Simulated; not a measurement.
# Os2Hf2, HSE06: a self-consistent calculation at fixed positions

Program: an electronic-structure code (development build), plane waves with its own PAW datasets. The cell is strained, with displaced atoms. It was generated, and needn't be a real material.

## Input

Lengths are in Å, energies in eV and positions fractional. Keys for the starting density, mixing and convergence are left out.

```yaml
crystal:
  lattice:
    - [3.322839, -0.014904, -3.340893]
    - [-0.052855, 3.236811, -0.037952]
    - [3.239757, -0.090807, 3.257812]
  atoms:
    - { symbol: Os, position: [0.002749, 0.47813, 0.523075], spin: 2.0 }
    - { symbol: Os, position: [0.491906, 0.491113, 0.027522], spin: 2.0 }
    - { symbol: Hf, position: [0.024677, 0.086084, 0.96655] }
    - { symbol: Hf, position: [0.526902, 0.019653, 0.438477] }
kpoints:
  mp_grid: { grid: [2, 3, 2], shift: [0, 0, 0] }
magnetization:
  spin_polarized: true
scf:
  occupations: { method: gaussian, width: 0.2086 }
hamiltonian:
  pseudopotentials: { kind: paw }
  xc: hse06
basis:
  ecutwfc: 420
```

## Result

The hybrid ran on the mesh above. Its free energy and density were then corrected to a 4×6×4 mesh, by adding the change that a PBE run showed between the two meshes.

- Free energy: -54216.6366 eV per cell, -13554.1591 eV per atom (its zero depends on the PAW datasets)
- Valence electrons: 84
- k-points at the start of the run: 8
- Spin: collinear, with every site's spin moment under 0.01 μB

Electrons near each atom are the smooth valence density's integral over a sphere (radii in Å: Os 1.40, Hf 1.40). The spheres may overlap, only waves up to 11 Å⁻¹ are summed, and the values aren't ionic charges.

| Atom | Electrons |
|---|---|
| Os 1 | 15.02 |
| Os 2 | 15.12 |
| Hf 3 | 24.30 |
| Hf 4 | 24.30 |

Long-wave Fourier components of the smooth valence density, as its integral over the cell times exp(-iG·r), in electrons:

| h k l | d, Å | Re | Im |
|---|---|---|---|
| 1 0 0 | 4.712 | 0.06 | -0.57 |
| 0 0 1 | 4.592 | 1.05 | -3.97 |
| 1 0 -1 | 3.298 | 13.2 | -20.0 |
| 1 0 1 | 3.279 | 16.6 | 7.90 |
| 0 1 0 | 3.235 | 14.2 | -13.6 |
| 0 1 -1 | 2.695 | -2.41 | -2.72 |
| 1 -1 0 | 2.675 | -1.03 | 7.97 |
| 1 1 0 | 2.659 | -3.00 | -5.75 |
| 0 1 1 | 2.596 | -0.25 | -8.32 |
| 2 0 0 | 2.356 | 40.6 | -8.70 |
| 1 -1 1 | 2.342 | 38.0 | 9.63 |
| 1 1 -1 | 2.337 | 32.5 | -16.5 |
| 0 0 2 | 2.296 | 34.9 | 11.4 |
| 1 -1 -1 | 2.282 | 39.0 | -2.38 |

This state isn't known to be the ground state.
